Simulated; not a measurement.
# P2V4N6, a composed functional +U: a self-consistent calculation at fixed positions

Program: an electronic-structure code (development build), plane waves with its own PAW datasets. The cell is a known structure type with other elements put in, at an estimated volume. It was generated, and needn't be a real material.

## Input

Lengths are in Å, energies in eV and positions fractional. Keys for the starting density, mixing and convergence are left out.

```yaml
crystal:
  lattice:
    - [4.82106673, 2.78375892, 0.0]
    - [4.82106673, -2.78375892, 0.0]
    - [0.0, 0.0, -4.68620122]
  atoms:
    - { symbol: P, position: [0.366, 0.634, 0.0] }
    - { symbol: P, position: [0.634, 0.366, 0.5] }
    - { symbol: V, position: [0.986, 0.348, 0.062] }
    - { symbol: V, position: [0.014, 0.652, 0.562] }
    - { symbol: V, position: [0.652, 0.014, 0.062] }
    - { symbol: V, position: [0.348, 0.986, 0.562] }
    - { symbol: "N", position: [0.324, 0.676, 0.616] }
    - { symbol: "N", position: [0.676, 0.324, 0.116] }
    - { symbol: "N", position: [0.903, 0.397, 0.594] }
    - { symbol: "N", position: [0.097, 0.603, 0.094] }
    - { symbol: "N", position: [0.603, 0.097, 0.594] }
    - { symbol: "N", position: [0.397, 0.903, 0.094] }
kpoints:
  mp_grid: { grid: [4, 4, 4], shift: [0.0, 0.0, 0.0] }
magnetization:
  spin_polarized: false
scf:
  occupations: { method: cold, width: 0.0473 }
  lower_state_search: "off"
hamiltonian:
  pseudopotentials: { kind: paw }
  xc: { exchange: slater, correlation: vwn5 }
  hubbard:
    projectors: all-electron-ortho-atomic
    sites: [{ species: V, l: d, u_eff: 2.49 }]
total_charge: -2
basis:
  ecutwfc: 420
```

## Result

- Free energy: -15100.4017 eV per cell, -1258.3668 eV per atom (its zero depends on the PAW datasets)
- Energy extrapolated to zero smearing: -15100.4011 eV per cell
- Valence electrons: 94
- k-points at the start of the run: 21
- Spin: not polarised

Electrons near each atom are the smooth valence density's integral over a sphere (radii in Å: P 1.39, V 1.40, N 1.02). The spheres may overlap, only waves up to 11 Å⁻¹ are summed, and the values aren't ionic charges.

| Atom | Electrons |
|---|---|
| P 1 | 7.05 |
| P 2 | 7.05 |
| V 3 | 13.24 |
| V 4 | 13.24 |
| V 5 | 13.24 |
| V 6 | 13.24 |
| N 7 | 5.42 |
| N 8 | 5.42 |
| N 9 | 5.22 |
| N 10 | 5.22 |
| N 11 | 5.22 |
| N 12 | 5.22 |

Eigenvalues of the Hubbard occupation matrices (for one spin):

- V 3 3d: 0.20 0.31 0.44 0.50 0.59
- V 4 3d: 0.20 0.31 0.44 0.50 0.59
- V 5 3d: 0.20 0.31 0.44 0.50 0.59
- V 6 3d: 0.20 0.31 0.44 0.50 0.59

Long-wave Fourier components of the smooth valence density, as its integral over the cell times exp(-iG·r), in electrons:

| h k l | d, Å | Re | Im |
|---|---|---|---|
| 0 1 0 | 4.822 | 1.08 | 0.00 |
| 1 0 0 | 4.822 | 1.08 | 0.00 |
| 1 1 0 | 4.821 | -12.0 | 0.00 |
| 0 1 1 | 3.361 | -5.73 | -9.81 |
| 0 1 -1 | 3.361 | 5.73 | -9.81 |
| 1 0 1 | 3.361 | 5.73 | 9.81 |
| 1 0 -1 | 3.361 | -5.73 | 9.81 |
| 1 -1 0 | 2.784 | -37.5 | 0.00 |
| 1 2 0 | 2.784 | -18.2 | 0.00 |
| 2 1 0 | 2.784 | -18.2 | 0.00 |
| 0 2 0 | 2.411 | 8.99 | 0.00 |
| 2 0 0 | 2.411 | 8.99 | 0.00 |
| 2 2 0 | 2.410 | -15.4 | 0.00 |
| 1 -1 1 | 2.393 | 4.95 | 17.9 |

This state isn't known to be the ground state.
